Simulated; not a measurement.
# TmF3Cs, LDA +U with spin-orbit coupling: a self-consistent calculation at fixed positions

Program: an electronic-structure code (development build), plane waves with its own PAW datasets. The cell is a known structure type with other elements put in, at an estimated volume, with no exact symmetry. It was generated, and needn't be a real material.

## Input

Lengths are in Å, energies in eV and positions fractional. Keys for the starting density, mixing and convergence are left out.

```yaml
crystal:
  lattice:
    - [4.64816952, 0.0, 0.0]
    - [0.0, 4.64816952, 0.0]
    - [0.0, 0.0, 4.64816952]
  atoms:
    - { symbol: Tm, position: [0.042916414, 0.974698731, 0.989556692] }
    - { symbol: F, position: [0.519733575, 0.981785299, 0.027302224] }
    - { symbol: F, position: [0.003215968, 0.489505103, 0.017101558] }
    - { symbol: F, position: [0.001479428, 0.010444393, 0.483406791] }
    - { symbol: Cs, position: [0.494308852, 0.504880748, 0.501754432] }
kpoints:
  mp_grid: { grid: [4, 4, 4], shift: [0.0, 0.0, 0.0] }
magnetization:
  noncollinear: true
  spin_orbit: true
scf:
  occupations: { method: fermi_dirac, width: 0.0204 }
hamiltonian:
  pseudopotentials: { kind: paw_fr }
  xc: lda
  hubbard:
    projectors: all-electron-ortho-atomic
    sites: [{ species: Tm, l: f, u_eff: 5.63 }]
    double_counting: amf
basis:
  ecutwfc: 420
```

## Result

- Free energy: -20596.9082 eV per cell, -4119.3816 eV per atom (its zero depends on the PAW datasets)
- Energy extrapolated to zero smearing: -20596.8988 eV per cell
- Valence electrons: 53
- k-points at the start of the run: 36
- Spin: spinor wavefunctions, with every site's spin moment under 0.01 μB

Electrons near each atom are the smooth valence density's integral over a sphere (radii in Å: Tm 1.40, F 0.96, Cs 1.40). The spheres may overlap, only waves up to 11 Å⁻¹ are summed, and the values aren't ionic charges.

| Atom | Electrons |
|---|---|
| Tm 1 | 20.81 |
| F 2 | 6.67 |
| F 3 | 6.67 |
| F 4 | 6.66 |
| Cs 5 | 6.67 |

Eigenvalues of the Hubbard occupation matrices (spin and orbital together):

- Tm 1 4f: 0.24 0.24 1.00 1.00 1.00 1.00 1.00 1.00 1.00 1.00 1.00 1.00 1.00 1.00

Long-wave Fourier components of the smooth valence density, as its integral over the cell times exp(-iG·r), in electrons:

| h k l | d, Å | Re | Im |
|---|---|---|---|
| 0 0 1 | 4.648 | 19.7 | -1.16 |
| 0 1 0 | 4.648 | 19.6 | 3.05 |
| 1 0 0 | 4.648 | 19.2 | -4.63 |
| 0 1 1 | 3.287 | 13.8 | 3.22 |
| 0 1 -1 | 3.287 | 14.1 | 3.08 |
| 1 0 1 | 3.287 | 14.2 | -2.86 |
| 1 0 -1 | 3.287 | 13.4 | -4.39 |
| 1 1 0 | 3.287 | 14.2 | -2.45 |
| 1 -1 0 | 3.287 | 12.9 | -4.45 |
| 1 1 1 | 2.684 | -2.90 | 0.45 |
| 1 1 -1 | 2.684 | -3.00 | -3.33 |
| 1 -1 1 | 2.684 | -3.35 | -3.15 |
| 1 -1 -1 | 2.684 | -4.73 | -6.70 |
| 0 0 2 | 2.324 | 28.0 | 0.15 |

A later search on this cell and these settings reached a lower state, so the state above isn't the ground state. An open f shell has many self-consistent states, and a run often ends in a higher one.
